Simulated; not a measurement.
# BaMoP2O8, a composed functional: a self-consistent calculation at fixed positions

Program: an electronic-structure code (development build), plane waves with its own PAW datasets. The cell is strained, with displaced atoms. It was generated, and needn't be a real material.

## Input

Lengths are in Å, energies in eV and positions fractional. Keys for the starting density, mixing and convergence are left out.

```yaml
crystal:
  lattice:
    - [3.975571, 2.482785, 0.045784]
    - [4.056037, -2.60802, -0.028736]
    - [0.620644, -0.119948, -7.366411]
  atoms:
    - { symbol: Ba, position: [0.983243, 0.010311, 0.992849] }
    - { symbol: Mo, position: [0.011363, 0.990995, 0.506225] }
    - { symbol: P, position: [0.625621, 0.626713, 0.715883] }
    - { symbol: P, position: [0.378741, 0.386995, 0.282239] }
    - { symbol: O, position: [0.297943, 0.754253, 0.690064] }
    - { symbol: O, position: [0.216251, 0.730644, 0.310962] }
    - { symbol: O, position: [0.711183, 0.254358, 0.320103] }
    - { symbol: O, position: [0.784302, 0.278149, 0.681091] }
    - { symbol: O, position: [0.751312, 0.760241, 0.569309] }
    - { symbol: O, position: [0.235248, 0.249235, 0.43709] }
    - { symbol: O, position: [0.706693, 0.685614, 0.892197] }
    - { symbol: O, position: [0.323885, 0.300334, 0.123023] }
kpoints:
  mp_grid: { grid: [4, 4, 3], shift: [0.0, 0.5, 0.5] }
magnetization:
  spin_polarized: false
scf:
  occupations: { method: gaussian, width: 0.012 }
  lower_state_search: "off"
hamiltonian:
  pseudopotentials: { kind: paw }
  xc: { exchange: { slater: 0.84, rpbe: 0.16 }, correlation: lyp }
basis:
  ecutwfc: 420
```

## Result

- Free energy: -16427.4168 eV per cell, -1368.9514 eV per atom (its zero depends on the PAW datasets)
- Energy extrapolated to zero smearing: -16427.4160 eV per cell
- Valence electrons: 82
- k-points at the start of the run: 24
- Spin: not polarised

Electrons near each atom are the smooth valence density's integral over a sphere (radii in Å: Ba 1.40, Mo 1.40, P 1.39, O 0.95). The spheres may overlap, only waves up to 11 Å⁻¹ are summed, and the values aren't ionic charges.

| Atom | Electrons |
|---|---|
| Ba 1 | 7.38 |
| Mo 2 | 13.68 |
| P 3 | 11.50 |
| P 4 | 11.51 |
| O 5 | 6.14 |
| O 6 | 5.97 |
| O 7 | 6.06 |
| O 8 | 5.97 |
| O 9 | 6.04 |
| O 10 | 5.93 |
| O 11 | 5.93 |
| O 12 | 6.07 |

Long-wave Fourier components of the smooth valence density, as its integral over the cell times exp(-iG·r), in electrons:

| h k l | d, Å | Re | Im |
|---|---|---|---|
| 0 0 1 | 7.365 | -17.0 | 0.63 |
| 0 1 0 | 4.350 | 6.75 | 0.19 |
| 1 0 0 | 4.238 | 7.73 | 0.42 |
| 1 1 0 | 4.001 | 16.4 | -0.51 |
| 0 1 1 | 3.865 | -19.8 | 0.62 |
| 1 0 1 | 3.703 | -20.0 | 2.09 |
| 0 0 2 | 3.683 | 3.92 | -0.64 |
| 1 0 -1 | 3.645 | 6.79 | 0.28 |
| 1 1 1 | 3.642 | 5.72 | 0.84 |
| 0 1 -1 | 3.637 | 7.32 | -0.76 |
| 1 1 -1 | 3.402 | -21.3 | 0.88 |
| 0 1 2 | 2.912 | 12.3 | -0.89 |
| 1 1 2 | 2.826 | -6.49 | -0.07 |
| 1 0 2 | 2.805 | 11.1 | 1.80 |

This state isn't known to be the ground state.
